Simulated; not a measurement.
# Th4Pd2, a composed functional: a self-consistent calculation at fixed positions

Program: an electronic-structure code (development build), plane waves with its own PAW datasets. The cell matches entry 1524528 of the Crystallography Open Database, at 0.965 times its volume per atom.

## Input

Lengths are in Å, energies in eV and positions fractional. Keys for the starting density, mixing and convergence are left out.

```yaml
crystal:
  lattice:
    - [-3.61332485, 3.61332485, 2.93591908]
    - [3.61332485, -3.61332485, 2.93591908]
    - [3.61332485, 3.61332485, -2.93591908]
  atoms:
    - { symbol: Th, position: [0.6635, 0.1635, 0.827] }
    - { symbol: Th, position: [0.1635, 0.3365, 0.5] }
    - { symbol: Th, position: [0.3365, 0.8365, 0.173] }
    - { symbol: Th, position: [0.8365, 0.6635, 0.5] }
    - { symbol: Pd, position: [0.25, 0.25, 0.0] }
    - { symbol: Pd, position: [0.75, 0.75, 0.0] }
kpoints:
  mp_grid: { grid: [4, 4, 4], shift: [0.5, 0.5, 0.5] }
magnetization:
  spin_polarized: false
scf:
  occupations: { method: fermi_dirac }
  lower_state_search: "off"
hamiltonian:
  pseudopotentials: { kind: paw }
  xc: { exchange: { rpw86: 0.74, pbe: 0.26 }, correlation: lyp }
basis:
  ecutwfc: 420
```

## Result

- Free energy: -67153.8231 eV per cell, -11192.3038 eV per atom (its zero depends on the PAW datasets)
- Energy extrapolated to zero smearing: -67153.7085 eV per cell
- Valence electrons: 84
- k-points at the start of the run: 11
- Spin: not polarised

Electrons near each atom are the smooth valence density's integral over a sphere (radii in Å: Th 1.40, Pd 1.40). The spheres may overlap, only waves up to 11 Å⁻¹ are summed, and the values aren't ionic charges.

| Atom | Electrons |
|---|---|
| Th 1 | 8.66 |
| Th 2 | 8.66 |
| Th 3 | 8.66 |
| Th 4 | 8.66 |
| Pd 5 | 17.51 |
| Pd 6 | 17.51 |

Long-wave Fourier components of the smooth valence density, as its integral over the cell times exp(-iG·r), in electrons:

| h k l | d, Å | Re | Im |
|---|---|---|---|
| 1 -1 0 | 5.110 | 22.3 | 0.00 |
| 0 0 1 | 5.110 | 22.3 | 0.00 |
| 1 -1 -1 | 3.613 | 16.7 | 0.00 |
| 1 -1 1 | 3.613 | 16.7 | 0.00 |
| 1 1 -1 | 2.936 | -8.59 | 0.00 |
| 1 -2 0 | 2.831 | -10.1 | 0.00 |
| 2 -1 -1 | 2.831 | -10.1 | 0.00 |
| 0 1 1 | 2.831 | 10.1 | 0.00 |
| 0 1 -2 | 2.831 | -10.1 | 0.00 |
| 1 0 1 | 2.831 | -10.1 | 0.00 |
| 1 0 -2 | 2.831 | 10.1 | 0.00 |
| 1 -2 1 | 2.831 | 10.1 | 0.00 |
| 2 -1 0 | 2.831 | 10.1 | 0.00 |
| 2 -2 0 | 2.555 | 22.4 | 0.00 |

This state isn't known to be the ground state.
